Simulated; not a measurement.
# Re3S6Ru, a composed functional: a self-consistent calculation at fixed positions

Program: an electronic-structure code (development build), plane waves with its own PAW datasets. The cell is a known structure type with other elements put in, then strained and with its atoms displaced. It was generated, and needn't be a real material.

## Input

Lengths are in Å, energies in eV and positions fractional. Keys for the starting density, mixing and convergence are left out.

```yaml
crystal:
  lattice:
    - [5.898374, 0.025856, 0.089322]
    - [-2.926796, 5.014354, 0.092329]
    - [-2.855744, 1.815096, 5.680809]
  atoms:
    - { symbol: Re, position: [0.323984, 0.644795, 0.044086] }
    - { symbol: Re, position: [0.661996, 0.340305, 0.996936] }
    - { symbol: S, position: [0.628176, 0.771445, 0.759515] }
    - { symbol: S, position: [0.223665, 0.072339, 0.735329] }
    - { symbol: S, position: [0.917811, 0.393449, 0.730776] }
    - { symbol: S, position: [0.45473, 0.227014, 0.293907] }
    - { symbol: S, position: [0.772582, 0.91433, 0.274233] }
    - { symbol: S, position: [0.062706, 0.554044, 0.272475] }
    - { symbol: Re, position: [0.003878, 0.99979, 2.5e-05] }
    - { symbol: Ru, position: [0.521358, 0.502643, 0.520459] }
kpoints:
  mp_grid: { grid: [4, 4, 3], shift: [0.0, 0.0, 0.5] }
magnetization:
  spin_polarized: false
scf:
  occupations: { method: gaussian, width: 0.217 }
  lower_state_search: "off"
hamiltonian:
  pseudopotentials: { kind: paw }
  xc: { exchange: { rpw86: 0.74, b88: 0.26 }, correlation: pbe }
basis:
  ecutwfc: 420
```

## Result

- Free energy: -44194.1121 eV per cell, -4419.4112 eV per atom (its zero depends on the PAW datasets)
- Energy extrapolated to zero smearing: -44194.0149 eV per cell
- Valence electrons: 97
- k-points at the start of the run: 26
- Spin: not polarised

Electrons near each atom are the smooth valence density's integral over a sphere (radii in Å: Re 1.40, S 1.32, Ru 1.40). The spheres may overlap, only waves up to 11 Å⁻¹ are summed, and the values aren't ionic charges.

| Atom | Electrons |
|---|---|
| Re 1 | 13.56 |
| Re 2 | 13.72 |
| S 3 | 5.68 |
| S 4 | 5.54 |
| S 5 | 5.54 |
| S 6 | 5.47 |
| S 7 | 5.58 |
| S 8 | 5.60 |
| Re 9 | 13.83 |
| Ru 10 | 15.45 |

Long-wave Fourier components of the smooth valence density, as its integral over the cell times exp(-iG·r), in electrons:

| h k l | d, Å | Re | Im |
|---|---|---|---|
| 0 0 1 | 5.672 | 19.7 | -1.17 |
| 1 0 0 | 4.960 | -10.7 | 3.39 |
| 1 -1 -1 | 4.859 | -12.7 | -2.96 |
| 0 1 0 | 4.747 | -13.2 | -1.27 |
| 0 1 1 | 4.430 | 13.2 | 1.10 |
| 1 -1 0 | 4.351 | 13.7 | -1.89 |
| 1 0 -1 | 4.276 | 15.0 | -2.22 |
| 1 0 1 | 3.356 | 8.39 | -1.14 |
| 1 -1 -2 | 3.260 | 7.33 | -2.73 |
| 0 1 -1 | 3.163 | 6.98 | -0.64 |
| 2 -1 -1 | 2.948 | 26.4 | 2.03 |
| 1 1 0 | 2.921 | 25.5 | -0.10 |
| 1 -2 -1 | 2.902 | 25.7 | 2.42 |
| 0 1 2 | 2.890 | -6.76 | 4.09 |

This state isn't known to be the ground state.
